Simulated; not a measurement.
# Rh4C8Ce4, PBE: a self-consistent calculation at fixed positions

Program: an electronic-structure code (development build), plane waves with its own PAW datasets. The cell is strained, with displaced atoms. It was generated, and needn't be a real material.

## Input

Lengths are in Å, energies in eV and positions fractional. Keys for the starting density, mixing and convergence are left out.

```yaml
crystal:
  lattice:
    - [4.000672, -0.00576, -0.001577]
    - [-0.00576, 4.032148, -0.015507]
    - [-0.006132, -0.060297, 15.840275]
  atoms:
    - { symbol: Rh, position: [0.152132, 0.16475, 0.59542] }
    - { symbol: Rh, position: [0.845608, 0.148452, 0.341025] }
    - { symbol: Rh, position: [0.839691, 0.849384, 0.091468] }
    - { symbol: Rh, position: [0.140071, 0.854222, 0.843233] }
    - { symbol: C, position: [0.147347, 0.174476, 0.46325] }
    - { symbol: C, position: [0.847296, 0.154879, 0.207777] }
    - { symbol: C, position: [0.839106, 0.838361, 0.965612] }
    - { symbol: C, position: [0.178075, 0.863235, 0.717124] }
    - { symbol: C, position: [0.155495, 0.647074, 0.63767] }
    - { symbol: C, position: [0.367927, 0.168868, 0.383652] }
    - { symbol: C, position: [0.846983, 0.344867, 0.137185] }
    - { symbol: C, position: [0.633525, 0.866255, 0.883582] }
    - { symbol: Ce, position: [0.331117, 0.354983, 0.003772] }
    - { symbol: Ce, position: [0.670689, 0.364541, 0.748892] }
    - { symbol: Ce, position: [0.624138, 0.673988, 0.496369] }
    - { symbol: Ce, position: [0.353327, 0.65857, 0.247191] }
kpoints:
  mp_grid: { grid: [5, 5, 2], shift: [0.0, 0.0, 0.5] }
magnetization:
  spin_polarized: false
scf:
  occupations: { method: fermi_dirac }
  lower_state_search: "off"
hamiltonian:
  pseudopotentials: { kind: paw }
  xc: pbe
basis:
  ecutwfc: 420
```

## Result

- Free energy: -53924.0276 eV per cell, -3370.2517 eV per atom (its zero depends on the PAW datasets)
- Energy extrapolated to zero smearing: -53923.5461 eV per cell
- Valence electrons: 148
- k-points at the start of the run: 25
- Spin: not polarised

Electrons near each atom are the smooth valence density's integral over a sphere (radii in Å: Rh 1.40, C 1.06, Ce 1.40). The spheres may overlap, only waves up to 11 Å⁻¹ are summed, and the values aren't ionic charges.

| Atom | Electrons |
|---|---|
| Rh 1 | 16.50 |
| Rh 2 | 16.52 |
| Rh 3 | 16.62 |
| Rh 4 | 16.60 |
| C 5 | 3.84 |
| C 6 | 4.15 |
| C 7 | 3.89 |
| C 8 | 3.90 |
| C 9 | 3.87 |
| C 10 | 3.88 |
| C 11 | 4.15 |
| C 12 | 3.87 |
| Ce 13 | 9.25 |
| Ce 14 | 9.25 |
| Ce 15 | 9.24 |
| Ce 16 | 9.25 |

Long-wave Fourier components of the smooth valence density, as its integral over the cell times exp(-iG·r), in electrons:

| h k l | d, Å | Re | Im |
|---|---|---|---|
| 0 0 1 | 15.840 | 0.79 | -0.30 |
| 0 0 2 | 7.920 | -0.75 | -0.82 |
| 0 0 3 | 5.280 | 0.56 | -1.34 |
| 0 1 0 | 4.032 | 21.0 | -0.28 |
| 1 0 0 | 4.001 | 20.3 | 0.39 |
| 0 0 4 | 3.960 | -13.2 | -24.6 |
| 0 1 -1 | 3.915 | 7.78 | 22.9 |
| 0 1 1 | 3.900 | -6.31 | 22.1 |
| 1 0 -1 | 3.880 | -20.8 | 6.46 |
| 1 0 1 | 3.878 | 24.2 | 9.89 |
| 0 1 -2 | 3.604 | 1.39 | -6.80 |
| 0 1 2 | 3.582 | -0.67 | 7.89 |
| 1 0 -2 | 3.572 | -1.09 | 4.66 |
| 1 0 2 | 3.570 | -2.64 | -6.56 |

This state isn't known to be the ground state.
